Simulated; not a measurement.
# SnKLa, PBE with spin-orbit coupling: a self-consistent calculation at fixed positions

Program: an electronic-structure code (development build), plane waves with its own PAW datasets. The cell is a known structure type with other elements put in, then strained and with its atoms displaced. It was generated, and needn't be a real material.

## Input

Lengths are in Å, energies in eV and positions fractional. Keys for the starting density, mixing and convergence are left out.

```yaml
crystal:
  lattice:
    - [-0.032395, 3.736539, 3.760281]
    - [3.799953, -0.019156, 3.747041]
    - [3.851171, 3.774517, -0.070374]
  atoms:
    - { symbol: Sn, position: [0.001257, 0.999963, 0.989211] }
    - { symbol: K, position: [0.247546, 0.245967, 0.259473] }
    - { symbol: La, position: [0.48826, 0.50873, 0.510314] }
kpoints:
  mp_grid: { grid: [4, 4, 4], shift: [0.0, 0.5, 0.0] }
magnetization:
  noncollinear: true
  spin_orbit: true
scf:
  occupations: { method: fermi_dirac }
hamiltonian:
  pseudopotentials: { kind: paw_fr }
  xc: pbe
basis:
  ecutwfc: 420
```

## Result

- Free energy: -13818.9200 eV per cell, -4606.3067 eV per atom (its zero depends on the PAW datasets)
- Energy extrapolated to zero smearing: -13818.9077 eV per cell
- Valence electrons: 34
- k-points at the start of the run: 32
- Spin: spinor wavefunctions, with every site's spin moment under 0.01 μB

Electrons near each atom are the smooth valence density's integral over a sphere (radii in Å: Sn 1.40, K 1.40, La 1.40). The spheres may overlap, only waves up to 11 Å⁻¹ are summed, and the values aren't ionic charges.

| Atom | Electrons |
|---|---|
| Sn 1 | 12.23 |
| K 2 | 8.00 |
| La 3 | 8.14 |

Long-wave Fourier components of the smooth valence density, as its integral over the cell times exp(-iG·r), in electrons:

| h k l | d, Å | Re | Im |
|---|---|---|---|
| 0 0 1 | 4.447 | 3.89 | -5.33 |
| 1 0 0 | 4.388 | 4.42 | -7.01 |
| 0 1 0 | 4.369 | 4.47 | -6.07 |
| 1 1 1 | 4.339 | 4.41 | 7.34 |
| 0 1 1 | 3.841 | 9.31 | 0.21 |
| 1 1 0 | 3.788 | 9.23 | -0.22 |
| 1 0 1 | 3.765 | 9.14 | 0.90 |
| 1 0 -1 | 2.727 | 15.2 | 0.25 |
| 1 1 2 | 2.695 | 15.0 | 0.21 |
| 0 1 -1 | 2.691 | 15.0 | -0.08 |
| 1 -1 0 | 2.682 | 15.0 | 0.32 |
| 1 2 1 | 2.668 | 14.9 | 0.14 |
| 2 1 1 | 2.650 | 14.8 | 0.45 |
| 0 1 2 | 2.329 | 4.12 | 5.04 |

This state isn't known to be the ground state.
